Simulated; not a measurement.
# F4Mg2, PBE: a self-consistent calculation at fixed positions

Program: an electronic-structure code (development build), plane waves with its own PAW datasets. The cell is strained, with displaced atoms. It was generated, and needn't be a real material.

## Input

Lengths are in Å, energies in eV and positions fractional. Keys for the starting density, mixing and convergence are left out.

```yaml
crystal:
  lattice:
    - [4.498056, 0.082865, 0.002232]
    - [0.082865, 4.605248, -0.119371]
    - [0.001475, -0.078883, 3.038046]
  atoms:
    - { symbol: F, position: [0.319707, 0.30351, 0.921711] }
    - { symbol: F, position: [0.179253, 0.792192, 0.477799] }
    - { symbol: F, position: [0.680156, 0.721129, 0.01185] }
    - { symbol: F, position: [0.859304, 0.194791, 0.382465] }
    - { symbol: Mg, position: [0.956083, 0.995245, 0.995756] }
    - { symbol: Mg, position: [0.516917, 0.515607, 0.477235] }
kpoints:
  mp_grid: { grid: [4, 4, 6], shift: [0.5, 0.5, 0.0] }
magnetization:
  spin_polarized: false
scf:
  occupations: { method: fermi_dirac }
  lower_state_search: "off"
hamiltonian:
  pseudopotentials: { kind: paw }
  xc: pbe
basis:
  ecutwfc: 420
```

## Result

- Free energy: -7088.6130 eV per cell, -1181.4355 eV per atom (its zero depends on the PAW datasets)
- Energy extrapolated to zero smearing: -7088.6130 eV per cell
- Valence electrons: 48
- k-points at the start of the run: 48
- Spin: not polarised

Electrons near each atom are the smooth valence density's integral over a sphere (radii in Å: F 0.96, Mg 1.40). The spheres may overlap, only waves up to 11 Å⁻¹ are summed, and the values aren't ionic charges.

| Atom | Electrons |
|---|---|
| F 1 | 6.76 |
| F 2 | 6.79 |
| F 3 | 6.84 |
| F 4 | 6.94 |
| Mg 5 | 11.74 |
| Mg 6 | 9.94 |

Long-wave Fourier components of the smooth valence density, as its integral over the cell times exp(-iG·r), in electrons:

| h k l | d, Å | Re | Im |
|---|---|---|---|
| 0 1 0 | 4.598 | 0.63 | 1.44 |
| 1 0 0 | 4.496 | 1.13 | 2.16 |
| 1 1 0 | 3.275 | 16.5 | 0.55 |
| 1 -1 0 | 3.158 | 18.1 | 3.77 |
| 0 0 1 | 3.035 | 0.90 | -3.19 |
| 0 1 -1 | 2.596 | 8.04 | 0.01 |
| 1 0 1 | 2.518 | 8.88 | 1.06 |
| 1 0 -1 | 2.513 | -0.19 | 5.45 |
| 0 1 1 | 2.475 | 8.21 | -1.90 |
| 0 2 0 | 2.299 | -3.01 | -0.27 |
| 1 1 -1 | 2.266 | -11.5 | 9.16 |
| 2 0 0 | 2.248 | 1.88 | 2.92 |
| 1 -1 1 | 2.230 | 15.8 | 5.43 |
| 1 1 1 | 2.188 | -16.6 | -1.83 |

This state isn't known to be the ground state.
